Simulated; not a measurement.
# Ba2Ti2O6, r2SCAN: a self-consistent calculation at fixed positions

Program: an electronic-structure code (development build), plane waves with its own PAW datasets. The cell matches entry 1507756 of the Crystallography Open Database, at 0.993 times its volume per atom.

## Input

Lengths are in Å, energies in eV and positions fractional. Keys for the starting density, mixing and convergence are left out.

```yaml
crystal:
  lattice:
    - [3.99089671, 0.0, 0.0]
    - [0.0, 7.98179341, 0.0]
    - [0.0, 0.0, 4.00795822]
  atoms:
    - { symbol: Ba, position: [0.0, 0.0, 0.0] }
    - { symbol: Ba, position: [0.0, 0.5, 0.0] }
    - { symbol: Ti, position: [0.5, 0.25, 0.482] }
    - { symbol: Ti, position: [0.5, 0.75, 0.482] }
    - { symbol: O, position: [0.5, 0.25, 0.016] }
    - { symbol: O, position: [0.5, 0.75, 0.016] }
    - { symbol: O, position: [0.5, 0.0, 0.515] }
    - { symbol: O, position: [0.5, 0.5, 0.515] }
    - { symbol: O, position: [0.0, 0.25, 0.515] }
    - { symbol: O, position: [0.0, 0.75, 0.515] }
kpoints:
  mp_grid: { grid: [5, 3, 5], shift: [0.5, 0.5, 0.0] }
magnetization:
  spin_polarized: false
scf:
  occupations: { method: fermi_dirac }
hamiltonian:
  pseudopotentials: { kind: paw }
  xc: r2scan
basis:
  ecutwfc: 500
```

## Result

- Free energy: -20367.6113 eV per cell, -2036.7611 eV per atom (its zero depends on the PAW datasets)
- Energy extrapolated to zero smearing: -20367.6113 eV per cell
- Valence electrons: 80
- k-points at the start of the run: 18
- Spin: not polarised

Electrons near each atom are the smooth valence density's integral over a sphere (radii in Å: Ba 1.40, Ti 1.40, O 0.95). The spheres may overlap, only waves up to 11 Å⁻¹ are summed, and the values aren't ionic charges.

| Atom | Electrons |
|---|---|
| Ba 1 | 7.44 |
| Ba 2 | 7.44 |
| Ti 3 | 11.73 |
| Ti 4 | 11.73 |
| O 5 | 5.76 |
| O 6 | 5.76 |
| O 7 | 5.75 |
| O 8 | 5.75 |
| O 9 | 5.75 |
| O 10 | 5.75 |

Long-wave Fourier components of the smooth valence density, as its integral over the cell times exp(-iG·r), in electrons:

| h k l | d, Å | Re | Im |
|---|---|---|---|
| 0 0 1 | 4.008 | -16.9 | -1.07 |
| 1 0 0 | 3.991 | -17.0 | 0.00 |
| 0 2 0 | 3.991 | -17.0 | 0.00 |
| 1 0 1 | 2.828 | 10.9 | 2.47 |
| 1 0 -1 | 2.828 | 10.9 | -2.47 |
| 0 2 1 | 2.828 | 10.9 | 2.47 |
| 0 2 -1 | 2.828 | 10.9 | -2.47 |
| 1 2 0 | 2.822 | 10.9 | 0.00 |
| 1 -2 0 | 2.822 | 10.9 | 0.00 |
| 1 2 1 | 2.307 | 14.2 | -3.43 |
| 1 2 -1 | 2.307 | 14.2 | 3.43 |
| 1 -2 1 | 2.307 | 14.2 | -3.43 |
| 1 -2 -1 | 2.307 | 14.2 | 3.43 |
| 0 0 2 | 2.004 | 29.2 | -1.45 |

This state isn't known to be the ground state.
